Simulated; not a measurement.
# RhY, PBE with spin-orbit coupling: a self-consistent calculation at fixed positions

Program: an electronic-structure code (development build), plane waves with its own PAW datasets. The cell is a known structure type with other elements put in, then strained and with its atoms displaced. It was generated, and needn't be a real material.

## Input

Lengths are in Å, energies in eV and positions fractional. Keys for the starting density, mixing and convergence are left out.

```yaml
crystal:
  lattice:
    - [3.422635, -0.114023, 0.093312]
    - [-0.114023, 3.431782, -0.005038]
    - [0.093312, -0.005038, 3.323542]
  atoms:
    - { symbol: Rh, position: [0.503027, 0.526725, 0.525388] }
    - { symbol: "Y", position: [0.99745, 0.99647, 0.977076] }
kpoints:
  mp_grid: { grid: [5, 5, 5], shift: [0.0, 0.0, 0.5] }
magnetization:
  noncollinear: true
  spin_orbit: true
scf:
  occupations: { method: fermi_dirac }
hamiltonian:
  pseudopotentials: { kind: paw_fr }
  xc: pbe
basis:
  ecutwfc: 420
```

## Result

- Free energy: -10255.6655 eV per cell, -5127.8328 eV per atom (its zero depends on the PAW datasets)
- Energy extrapolated to zero smearing: -10255.6519 eV per cell
- Valence electrons: 28
- k-points at the start of the run: 63
- Spin: spinor wavefunctions, with every site's spin moment under 0.01 μB

Electrons near each atom are the smooth valence density's integral over a sphere (radii in Å: Rh 1.40, Y 1.40). The spheres may overlap, only waves up to 11 Å⁻¹ are summed, and the values aren't ionic charges.

| Atom | Electrons |
|---|---|
| Rh 1 | 16.29 |
| Y 2 | 9.08 |

Long-wave Fourier components of the smooth valence density, as its integral over the cell times exp(-iG·r), in electrons:

| h k l | d, Å | Re | Im |
|---|---|---|---|
| 0 1 0 | 3.426 | -5.67 | 2.14 |
| 1 0 0 | 3.413 | -5.83 | 0.33 |
| 0 0 1 | 3.320 | -5.67 | 2.72 |
| 1 -1 0 | 2.502 | 13.0 | 1.31 |
| 1 0 1 | 2.448 | 12.6 | -0.92 |
| 0 1 -1 | 2.384 | 12.3 | -0.54 |
| 0 1 1 | 2.384 | 11.8 | -2.10 |
| 1 1 0 | 2.341 | 11.9 | -1.40 |
| 1 0 -1 | 2.317 | 11.8 | 0.68 |
| 1 -1 1 | 2.038 | -3.85 | 0.48 |
| 1 -1 -1 | 1.960 | -3.37 | -2.35 |
| 1 1 1 | 1.948 | -3.28 | 2.63 |
| 1 1 -1 | 1.880 | -3.46 | -0.10 |
| 0 2 0 | 1.713 | 6.69 | -1.59 |

This state isn't known to be the ground state.
